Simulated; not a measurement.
# Th2Ga4, a composed functional: a self-consistent calculation at fixed positions

Program: an electronic-structure code (development build), plane waves with its own PAW datasets. The cell matches entry 1523840 of the Crystallography Open Database, at 1.046 times its volume per atom.

## Input

Lengths are in Å, energies in eV and positions fractional. Keys for the starting density, mixing and convergence are left out.

```yaml
crystal:
  lattice:
    - [0.0, 4.301394, 0.0]
    - [4.301394, 0.0, 0.0]
    - [2.150697, 2.150697, -7.446478]
  atoms:
    - { symbol: Th, position: [0.0, 0.0, 0.0] }
    - { symbol: Th, position: [0.75, 0.25, 0.5] }
    - { symbol: Ga, position: [0.413, 0.413, 0.174] }
    - { symbol: Ga, position: [0.163, 0.663, 0.674] }
    - { symbol: Ga, position: [0.337, 0.837, 0.326] }
    - { symbol: Ga, position: [0.587, 0.587, 0.826] }
kpoints:
  mp_grid: { grid: [3, 3, 1], shift: [0, 0, 0] }
magnetization:
  spin_polarized: false
scf:
  occupations: { method: fermi_dirac }
hamiltonian:
  pseudopotentials: { kind: paw }
  xc:
    exchange: pbe
    correlation: pbe
    exx: { coeff: 0.456, omega: 0.233 }
basis:
  ecutwfc: 420
```

## Result

The hybrid ran on the mesh above. Its free energy and density were then corrected to a 4×4×3 mesh, by adding the change that a PBE run showed between the two meshes.

- Free energy: -41616.5446 eV per cell, -6936.0908 eV per atom (its zero depends on the PAW datasets)
- Valence electrons: 76
- k-points at the start of the run: 4
- Spin: not polarised

Electrons near each atom are the smooth valence density's integral over a sphere (radii in Å: Th 1.40, Ga 1.40). The spheres may overlap, only waves up to 11 Å⁻¹ are summed, and the values aren't ionic charges.

| Atom | Electrons |
|---|---|
| Th 1 | 8.37 |
| Th 2 | 8.37 |
| Ga 3 | 12.26 |
| Ga 4 | 12.26 |
| Ga 5 | 12.26 |
| Ga 6 | 12.26 |

Long-wave Fourier components of the smooth valence density, as its integral over the cell times exp(-iG·r), in electrons:

| h k l | d, Å | Re | Im |
|---|---|---|---|
| 0 1 0 | 4.133 | -11.8 | 11.8 |
| 0 1 1 | 4.133 | -11.8 | -11.8 |
| 1 0 0 | 4.133 | -11.8 | -11.8 |
| 1 0 1 | 4.133 | -11.8 | 11.8 |
| 0 0 2 | 3.723 | -12.7 | 0.00 |
| 0 1 2 | 3.251 | 5.53 | -5.53 |
| 0 1 -1 | 3.251 | 5.53 | 5.53 |
| 1 0 2 | 3.251 | 5.53 | 5.53 |
| 1 0 -1 | 3.251 | 5.53 | -5.53 |
| 1 1 0 | 2.816 | 22.4 | 0.00 |
| 1 1 2 | 2.816 | 22.4 | 0.00 |
| 1 -1 1 | 2.816 | 22.4 | 0.00 |
| 1 -1 -1 | 2.816 | 22.4 | 0.00 |
| 0 1 3 | 2.449 | 16.9 | 16.9 |

This state isn't known to be the ground state.
